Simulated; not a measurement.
# Ho4Ni4Sb3, PBE: a self-consistent calculation at fixed positions

Program: an electronic-structure code (development build), plane waves with its own PAW datasets. The cell is a crystal's, with a point defect. It was generated, and needn't be a real material.

## Input

Lengths are in Å, energies in eV and positions fractional. Keys for the starting density, mixing and convergence are left out.

```yaml
crystal:
  lattice:
    - [-6.184968, -0.131414, 0.001566]
    - [-0.001566, 0.088819, 6.295237]
    - [3.224681, 6.592767, -3.059582]
  atoms:
    - { symbol: Ho, position: [0.723221, 0.726689, 0.481994] }
    - { symbol: Ho, position: [0.245552, 0.239681, 0.483725] }
    - { symbol: Ho, position: [0.028511, 0.505487, 0.00048] }
    - { symbol: Ho, position: [0.484876, 0.00082, 0.998542] }
    - { symbol: Ni, position: [0.871698, 0.38062, 0.25722] }
    - { symbol: Ni, position: [0.369414, 0.8863, 0.250765] }
    - { symbol: Ni, position: [0.619193, 0.613898, 0.734826] }
    - { symbol: Ni, position: [0.132771, 0.126092, 0.759326] }
    - { symbol: Sb, position: [0.510642, 0.510017, 0.010625] }
    - { symbol: Sb, position: [0.752966, 0.240411, 0.515634] }
    - { symbol: Sb, position: [0.272064, 0.721249, 0.508653] }
kpoints:
  mp_grid: { grid: [3, 3, 3], shift: [0.5, 0.0, 0.5] }
magnetization:
  spin_polarized: false
scf:
  occupations: { method: fermi_dirac }
  lower_state_search: "off"
hamiltonian:
  pseudopotentials: { kind: paw }
  xc: pbe
basis:
  ecutwfc: 420
```

## Result

- Free energy: -88084.4429 eV per cell, -8007.6766 eV per atom (its zero depends on the PAW datasets)
- Energy extrapolated to zero smearing: -88082.9994 eV per cell
- Valence electrons: 201
- k-points at the start of the run: 14
- Spin: not polarised

Electrons near each atom are the smooth valence density's integral over a sphere (radii in Å: Ho 1.40, Ni 1.38, Sb 1.40). The spheres may overlap, only waves up to 11 Å⁻¹ are summed, and the values aren't ionic charges.

| Atom | Electrons |
|---|---|
| Ho 1 | 19.11 |
| Ho 2 | 19.08 |
| Ho 3 | 19.03 |
| Ho 4 | 19.03 |
| Ni 5 | 17.65 |
| Ni 6 | 17.68 |
| Ni 7 | 17.73 |
| Ni 8 | 17.60 |
| Sb 9 | 13.24 |
| Sb 10 | 13.26 |
| Sb 11 | 13.30 |

Long-wave Fourier components of the smooth valence density, as its integral over the cell times exp(-iG·r), in electrons:

| h k l | d, Å | Re | Im |
|---|---|---|---|
| 0 0 1 | 6.565 | -14.4 | -2.88 |
| 0 1 0 | 5.737 | -16.1 | -0.36 |
| 1 0 -1 | 5.684 | -7.94 | -5.92 |
| 0 1 -1 | 5.615 | -8.55 | 0.41 |
| 1 0 0 | 5.506 | -17.6 | -5.37 |
| 1 1 -1 | 4.413 | -11.2 | 1.69 |
| 1 -1 0 | 4.407 | -10.5 | 1.23 |
| 1 -1 -1 | 3.744 | -28.9 | -57.1 |
| 1 1 -2 | 3.680 | -30.5 | 65.8 |
| 1 1 0 | 3.646 | -29.0 | -63.9 |
| 1 0 -2 | 3.644 | -16.0 | -7.34 |
| 0 1 1 | 3.641 | -4.41 | 0.08 |
| 1 -1 1 | 3.579 | -31.5 | 50.1 |
| 0 1 -2 | 3.548 | -14.9 | -1.82 |

This state isn't known to be the ground state.
